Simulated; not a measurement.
# Co6MgP4, r2SCAN: a self-consistent calculation at fixed positions

Program: an electronic-structure code (development build), plane waves with its own PAW datasets. The cell is disordered. It was generated, and needn't be a real material.

## Input

Lengths are in Å, energies in eV and positions fractional. Keys for the starting density, mixing and convergence are left out.

```yaml
crystal:
  lattice:
    - [5.588641, 0.429811, 0.086734]
    - [0.59672, 4.85483, -0.600099]
    - [0.262534, 0.478759, 5.397086]
  atoms:
    - { symbol: Co, position: [0.579355, 0.931815, 0.244408] }
    - { symbol: Co, position: [0.914191, 0.499952, 0.45321] }
    - { symbol: Co, position: [0.169205, 0.38151, 0.799528] }
    - { symbol: Co, position: [0.466627, 0.397079, 0.448387] }
    - { symbol: Co, position: [0.48822, 0.534945, 0.016187] }
    - { symbol: Co, position: [0.854437, 0.168708, 0.00023] }
    - { symbol: Mg, position: [0.258671, 0.859076, 0.707376] }
    - { symbol: P, position: [0.812525, 0.073955, 0.544862] }
    - { symbol: P, position: [0.776257, 0.759339, 0.821771] }
    - { symbol: P, position: [0.156759, 0.072572, 0.31447] }
    - { symbol: P, position: [0.040505, 0.727809, 0.111896] }
kpoints:
  mp_grid: { grid: [4, 4, 4], shift: [0.0, 0.0, 0.0] }
magnetization:
  spin_polarized: false
scf:
  occupations: { method: fermi_dirac }
  lower_state_search: "off"
hamiltonian:
  pseudopotentials: { kind: paw }
  xc: r2scan
basis:
  ecutwfc: 500
```

## Result

- Free energy: -35746.7813 eV per cell, -3249.7074 eV per atom (its zero depends on the PAW datasets)
- Energy extrapolated to zero smearing: -35746.5164 eV per cell
- Valence electrons: 132
- k-points at the start of the run: 36
- Spin: not polarised

Electrons near each atom are the smooth valence density's integral over a sphere (radii in Å: Co 1.39, Mg 1.40, P 1.39). The spheres may overlap, only waves up to 11 Å⁻¹ are summed, and the values aren't ionic charges.

| Atom | Electrons |
|---|---|
| Co 1 | 16.85 |
| Co 2 | 16.94 |
| Co 3 | 16.86 |
| Co 4 | 16.60 |
| Co 5 | 16.75 |
| Co 6 | 16.92 |
| Mg 7 | 9.30 |
| P 8 | 5.04 |
| P 9 | 5.09 |
| P 10 | 4.99 |
| P 11 | 5.11 |

Long-wave Fourier components of the smooth valence density, as its integral over the cell times exp(-iG·r), in electrons:

| h k l | d, Å | Re | Im |
|---|---|---|---|
| 1 0 0 | 5.482 | -6.82 | 3.91 |
| 0 0 1 | 5.406 | 3.75 | -4.66 |
| 0 1 0 | 4.830 | -20.6 | -12.6 |
| 1 1 0 | 4.040 | 3.55 | 1.87 |
| 1 0 1 | 4.008 | 20.2 | 22.2 |
| 1 0 -1 | 3.708 | -23.0 | -14.6 |
| 0 1 -1 | 3.681 | 4.64 | 8.87 |
| 0 1 1 | 3.527 | 15.0 | -10.7 |
| 1 -1 0 | 3.315 | 0.19 | 21.6 |
| 1 1 1 | 3.269 | 22.0 | 1.08 |
| 1 1 -1 | 3.204 | 19.0 | -6.80 |
| 1 -1 1 | 2.927 | 5.62 | 32.6 |
| 2 0 0 | 2.741 | 17.3 | 8.63 |
| 1 -1 -1 | 2.734 | 10.6 | 24.7 |

This state isn't known to be the ground state.
